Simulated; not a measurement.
# Ni2Eu, r2SCAN: a self-consistent calculation at fixed positions

Program: an electronic-structure code (development build), plane waves with its own PAW datasets. The cell is a known structure type with other elements put in, at an estimated volume. It was generated, and needn't be a real material.

## Input

Lengths are in Å, energies in eV and positions fractional. Keys for the starting density, mixing and convergence are left out.

```yaml
crystal:
  lattice:
    - [2.01005328, 3.48151437, 0.0]
    - [-2.01005328, 3.48151437, 0.0]
    - [0.0, 0.0, 3.90234674]
  atoms:
    - { symbol: Ni, position: [0.3333, 0.3334, 0.5] }
    - { symbol: Ni, position: [0.6666, 0.6667, 0.5] }
    - { symbol: Eu, position: [0.0, 0.0, 0.0] }
kpoints:
  mp_grid: { grid: [5, 5, 5], shift: [0.0, 0.0, 0.0] }
magnetization:
  spin_polarized: false
scf:
  occupations: { method: fermi_dirac }
  lower_state_search: standard
hamiltonian:
  pseudopotentials: { kind: paw }
  xc: r2scan
basis:
  ecutwfc: 500
```

## Result

- Free energy: -20464.0369 eV per cell, -6821.3456 eV per atom (its zero depends on the PAW datasets)
- Energy extrapolated to zero smearing: -20463.9633 eV per cell
- Valence electrons: 53
- k-points at the start of the run: 27
- Spin: not polarised

Electrons near each atom are the smooth valence density's integral over a sphere (radii in Å: Ni 1.38, Eu 1.40). The spheres may overlap, only waves up to 11 Å⁻¹ are summed, and the values aren't ionic charges.

| Atom | Electrons |
|---|---|
| Ni 1 | 17.72 |
| Ni 2 | 17.72 |
| Eu 3 | 14.66 |

Long-wave Fourier components of the smooth valence density, as its integral over the cell times exp(-iG·r), in electrons:

| h k l | d, Å | Re | Im |
|---|---|---|---|
| 0 0 1 | 3.902 | -18.7 | 0.00 |
| 0 1 0 | 3.482 | -3.74 | 0.00 |
| 1 0 0 | 3.482 | -3.74 | 0.00 |
| 1 1 0 | 3.482 | -3.74 | 0.00 |
| 0 1 1 | 2.598 | 20.9 | 0.00 |
| 0 1 -1 | 2.598 | 20.9 | 0.00 |
| 1 0 1 | 2.598 | 20.9 | 0.00 |
| 1 0 -1 | 2.598 | 20.9 | 0.00 |
| 1 1 1 | 2.598 | 20.9 | 0.00 |
| 1 1 -1 | 2.598 | 20.9 | 0.00 |
| 1 -1 0 | 2.010 | 27.0 | 0.01 |
| 1 2 0 | 2.010 | 27.0 | -0.01 |
| 2 1 0 | 2.010 | 27.0 | 0.01 |
| 0 0 2 | 1.951 | 26.0 | 0.00 |

This state isn't known to be the ground state.
